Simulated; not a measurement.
# Ce4S8Pt4, revPBE: a self-consistent calculation at fixed positions

Program: an electronic-structure code (development build), plane waves with its own PAW datasets. The cell is disordered. It was generated, and needn't be a real material.

## Input

Lengths are in Å, energies in eV and positions fractional. Keys for the starting density, mixing and convergence are left out.

```yaml
crystal:
  lattice:
    - [7.284265, 0.280572, -0.591825]
    - [0.360172, 7.04257, 0.528272]
    - [-0.20038, 0.063876, 7.200981]
  atoms:
    - { symbol: Ce, position: [0.800888, 0.52199, 0.74409] }
    - { symbol: Ce, position: [0.987051, 0.101453, 0.555849] }
    - { symbol: Ce, position: [0.821608, 0.741427, 0.277987] }
    - { symbol: Ce, position: [0.621023, 0.048543, 0.853331] }
    - { symbol: S, position: [0.36659, 0.21152, 0.518394] }
    - { symbol: S, position: [0.42857, 0.814909, 0.126422] }
    - { symbol: S, position: [0.092725, 0.548651, 0.065612] }
    - { symbol: S, position: [0.253391, 0.037625, 0.272805] }
    - { symbol: Pt, position: [0.584431, 0.139482, 0.274585] }
    - { symbol: Pt, position: [0.260689, 0.594821, 0.38782] }
    - { symbol: Pt, position: [0.240217, 0.525623, 0.765211] }
    - { symbol: Pt, position: [0.526074, 0.478116, 0.052724] }
    - { symbol: S, position: [0.171717, 0.867334, 0.898745] }
    - { symbol: S, position: [0.850896, 0.336073, 0.194201] }
    - { symbol: S, position: [0.340232, 0.845122, 0.635735] }
    - { symbol: S, position: [0.99114, 0.083936, 0.05151] }
kpoints:
  mp_grid: { grid: [3, 3, 3], shift: [0.0, 0.5, 0.5] }
magnetization:
  spin_polarized: false
scf:
  occupations: { method: cold, width: 0.0683 }
  lower_state_search: "off"
hamiltonian:
  pseudopotentials: { kind: paw }
  xc: revpbe
basis:
  ecutwfc: 420
```

## Result

- Free energy: -83698.3101 eV per cell, -5231.1444 eV per atom (its zero depends on the PAW datasets)
- Energy extrapolated to zero smearing: -83698.3033 eV per cell
- Valence electrons: 168
- k-points at the start of the run: 14
- Spin: not polarised

Electrons near each atom are the smooth valence density's integral over a sphere (radii in Å: Ce 1.40, S 1.32, Pt 1.40). The spheres may overlap, only waves up to 11 Å⁻¹ are summed, and the values aren't ionic charges.

| Atom | Electrons |
|---|---|
| Ce 1 | 9.26 |
| Ce 2 | 9.30 |
| Ce 3 | 9.30 |
| Ce 4 | 9.28 |
| S 5 | 5.28 |
| S 6 | 5.39 |
| S 7 | 5.30 |
| S 8 | 5.38 |
| Pt 9 | 16.90 |
| Pt 10 | 16.75 |
| Pt 11 | 16.83 |
| Pt 12 | 16.86 |
| S 13 | 5.37 |
| S 14 | 5.36 |
| S 15 | 5.30 |
| S 16 | 5.37 |

Long-wave Fourier components of the smooth valence density, as its integral over the cell times exp(-iG·r), in electrons:

| h k l | d, Å | Re | Im |
|---|---|---|---|
| 1 0 0 | 7.239 | -16.3 | -14.6 |
| 0 0 1 | 7.131 | 6.63 | -14.3 |
| 0 1 0 | 7.017 | -16.8 | 0.43 |
| 1 0 -1 | 5.403 | -22.2 | 0.77 |
| 1 1 0 | 5.290 | 19.2 | 25.5 |
| 0 1 1 | 5.249 | -14.0 | -8.94 |
| 1 -1 0 | 4.821 | -16.6 | 9.66 |
| 1 0 1 | 4.809 | -0.45 | 26.0 |
| 0 1 -1 | 4.787 | -4.61 | 9.86 |
| 1 -1 -1 | 4.282 | 15.1 | -8.22 |
| 1 1 -1 | 4.280 | 2.00 | -3.80 |
| 1 1 1 | 4.218 | 13.7 | -6.46 |
| 1 -1 1 | 3.757 | -3.56 | -4.75 |
| 2 0 0 | 3.620 | -10.3 | -5.00 |

This state isn't known to be the ground state.
